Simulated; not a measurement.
# Cd24Lu8, a composed functional: a self-consistent calculation at fixed positions

Program: an electronic-structure code (development build), plane waves with its own PAW datasets. The cell is a slab in vacuum. It was generated, and needn't be a real material.

## Input

Lengths are in Å, energies in eV and positions fractional. Keys for the starting density, mixing and convergence are left out.

```yaml
crystal:
  lattice:
    - [4.646805, 0.0, 0.0]
    - [0.317369, -6.283639, 0.0]
    - [0.0, 0.0, 34.606781]
  atoms:
    - { symbol: Cd, position: [0.654894, 0.83004, 0.140293] }
    - { symbol: Cd, position: [0.505031, 0.482702, 0.31381] }
    - { symbol: Cd, position: [0.439325, 0.127293, 0.492111] }
    - { symbol: Cd, position: [0.289144, 0.782991, 0.664791] }
    - { symbol: Cd, position: [0.235531, 0.826862, 0.033339] }
    - { symbol: Cd, position: [0.121406, 0.467124, 0.209218] }
    - { symbol: Cd, position: [0.988153, 0.120251, 0.379891] }
    - { symbol: Cd, position: [0.866513, 0.758437, 0.557399] }
    - { symbol: Cd, position: [0.176635, 0.079108, 0.1079] }
    - { symbol: Cd, position: [0.07247, 0.731247, 0.281586] }
    - { symbol: Cd, position: [0.916238, 0.402523, 0.457318] }
    - { symbol: Cd, position: [0.812379, 0.045731, 0.629706] }
    - { symbol: Cd, position: [0.724498, 0.548829, 0.066303] }
    - { symbol: Cd, position: [0.593075, 0.212628, 0.23889] }
    - { symbol: Cd, position: [0.480214, 0.859551, 0.41589] }
    - { symbol: Cd, position: [0.341606, 0.501301, 0.59086] }
    - { symbol: Lu, position: [0.614553, 0.343505, 0.148578] }
    - { symbol: Lu, position: [0.512759, 0.988065, 0.326602] }
    - { symbol: Lu, position: [0.42504, 0.645415, 0.498725] }
    - { symbol: Lu, position: [0.286716, 0.278754, 0.671126] }
    - { symbol: Lu, position: [0.269065, 0.326175, 0.021813] }
    - { symbol: Lu, position: [0.119223, 0.985821, 0.197664] }
    - { symbol: Lu, position: [0.984008, 0.630826, 0.370398] }
    - { symbol: Lu, position: [0.83046, 0.268779, 0.545588] }
    - { symbol: Cd, position: [0.691719, 0.060023, 0.056352] }
    - { symbol: Cd, position: [0.577145, 0.709989, 0.227854] }
    - { symbol: Cd, position: [0.44973, 0.35488, 0.403318] }
    - { symbol: Cd, position: [0.357314, 0.007685, 0.583486] }
    - { symbol: Cd, position: [0.148417, 0.562518, 0.116406] }
    - { symbol: Cd, position: [0.029059, 0.232622, 0.293671] }
    - { symbol: Cd, position: [0.938904, 0.876722, 0.467615] }
    - { symbol: Cd, position: [0.794268, 0.545884, 0.638667] }
kpoints:
  mp_grid: { grid: [4, 3, 1], shift: [0.0, 0.5, 0.0] }
magnetization:
  spin_polarized: false
scf:
  occupations: { method: fermi_dirac }
  lower_state_search: "off"
hamiltonian:
  pseudopotentials: { kind: paw }
  xc: { exchange: rpw86, correlation: pbe }
basis:
  ecutwfc: 420
```

## Result

- Free energy: -317659.1045 eV per cell, -9926.8470 eV per atom (its zero depends on the PAW datasets)
- Energy extrapolated to zero smearing: -317658.8465 eV per cell
- Valence electrons: 680
- k-points at the start of the run: 7
- Spin: not polarised

Electrons near each atom are the smooth valence density's integral over a sphere (radii in Å: Cd 1.40, Lu 1.40). The spheres may overlap, only waves up to 11 Å⁻¹ are summed, and the values aren't ionic charges.

| Atom | Electrons |
|---|---|
| Cd 1 | 18.86 |
| Cd 2 | 18.90 |
| Cd 3 | 18.89 |
| Cd 4 | 18.78 |
| Cd 5 | 18.79 |
| Cd 6 | 18.89 |
| Cd 7 | 18.89 |
| Cd 8 | 18.88 |
| Cd 9 | 18.87 |
| Cd 10 | 18.86 |
| Cd 11 | 18.83 |
| Cd 12 | 18.88 |
| Cd 13 | 18.87 |
| Cd 14 | 18.88 |
| Cd 15 | 18.87 |
| Cd 16 | 18.90 |
| Lu 17 | 22.88 |
| Lu 18 | 22.86 |
| Lu 19 | 22.88 |
| Lu 20 | 22.77 |
| Lu 21 | 22.76 |
| Lu 22 | 22.85 |
| Lu 23 | 22.84 |
| Lu 24 | 22.87 |
| Cd 25 | 18.88 |
| Cd 26 | 18.87 |
| Cd 27 | 18.85 |
| Cd 28 | 18.88 |
| Cd 29 | 18.93 |
| Cd 30 | 18.88 |
| Cd 31 | 18.89 |
| Cd 32 | 18.87 |

Long-wave Fourier components of the smooth valence density, as its integral over the cell times exp(-iG·r), in electrons:

| h k l | d, Å | Re | Im |
|---|---|---|---|
| 0 0 1 | 34.607 | -146 | -205 |
| 0 0 2 | 17.303 | 49.1 | -143 |
| 0 0 3 | 11.536 | 31.5 | -5.88 |
| 0 0 4 | 8.652 | -44.1 | -34.6 |
| 0 0 5 | 6.921 | 5.02 | -66.4 |
| 0 1 0 | 6.284 | -4.87 | -10.0 |
| 0 1 1 | 6.183 | -0.73 | -8.97 |
| 0 1 -1 | 6.183 | -2.30 | -8.21 |
| 0 1 2 | 5.906 | -0.42 | 6.47 |
| 0 1 -2 | 5.906 | 8.20 | -2.55 |
| 0 0 6 | 5.768 | 32.0 | -14.5 |
| 0 1 3 | 5.518 | -0.74 | -14.4 |
| 0 1 -3 | 5.518 | -1.00 | -11.4 |
| 0 1 4 | 5.084 | -0.66 | -8.63 |

This state isn't known to be the ground state.
